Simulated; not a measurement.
# Pt4F2, a composed functional: a self-consistent calculation at fixed positions

Program: an electronic-structure code (development build), plane waves with its own PAW datasets. The cell is a known structure type with other elements put in, at an estimated volume. It was generated, and needn't be a real material.

## Input

Lengths are in Å, energies in eV and positions fractional. Keys for the starting density, mixing and convergence are left out.

```yaml
crystal:
  lattice:
    - [0.0, 3.450491, 3.450491]
    - [3.450491, 0.0, 3.450491]
    - [3.450491, 3.450491, 0.0]
  atoms:
    - { symbol: Pt, position: [0.625, 0.625, 0.625] }
    - { symbol: Pt, position: [0.125, 0.625, 0.625] }
    - { symbol: Pt, position: [0.625, 0.625, 0.125] }
    - { symbol: Pt, position: [0.625, 0.125, 0.625] }
    - { symbol: F, position: [0.0, 0.0, 0.0] }
    - { symbol: F, position: [0.25, 0.25, 0.25] }
kpoints:
  mp_grid: { grid: [5, 5, 5], shift: [0.0, 0.0, 0.0] }
magnetization:
  spin_polarized: false
scf:
  occupations: { method: fermi_dirac, width: 0.0612 }
  lower_state_search: "off"
hamiltonian:
  pseudopotentials: { kind: paw }
  xc: { exchange: { slater: 0.65, rpbe: 0.35 }, correlation: pbe }
basis:
  ecutwfc: 420
```

## Result

- Free energy: -50728.0433 eV per cell, -8454.6739 eV per atom (its zero depends on the PAW datasets)
- Energy extrapolated to zero smearing: -50727.9476 eV per cell
- Valence electrons: 86
- k-points at the start of the run: 10
- Spin: not polarised

Electrons near each atom are the smooth valence density's integral over a sphere (radii in Å: Pt 1.40, F 0.96). The spheres may overlap, only waves up to 11 Å⁻¹ are summed, and the values aren't ionic charges.

| Atom | Electrons |
|---|---|
| Pt 1 | 17.50 |
| Pt 2 | 17.50 |
| Pt 3 | 17.50 |
| Pt 4 | 17.50 |
| F 5 | 6.50 |
| F 6 | 6.50 |

Long-wave Fourier components of the smooth valence density, as its integral over the cell times exp(-iG·r), in electrons:

| h k l | d, Å | Re | Im |
|---|---|---|---|
| 0 0 1 | 3.984 | -12.6 | 12.6 |
| 0 1 0 | 3.984 | -12.6 | 12.6 |
| 1 0 0 | 3.984 | -12.6 | 12.6 |
| 1 1 1 | 3.984 | -12.6 | -12.6 |
| 0 1 -1 | 2.440 | 9.46 | 0.00 |
| 1 0 -1 | 2.440 | 9.46 | 0.00 |
| 1 1 2 | 2.440 | 9.46 | 0.00 |
| 1 2 1 | 2.440 | 9.46 | 0.00 |
| 1 -1 0 | 2.440 | 9.46 | 0.00 |
| 2 1 1 | 2.440 | 9.46 | 0.00 |
| 0 1 2 | 2.081 | 13.7 | 13.7 |
| 0 2 1 | 2.081 | 13.7 | 13.7 |
| 1 0 2 | 2.081 | 13.7 | 13.7 |
| 1 2 2 | 2.081 | 13.7 | -13.7 |

This state isn't known to be the ground state.
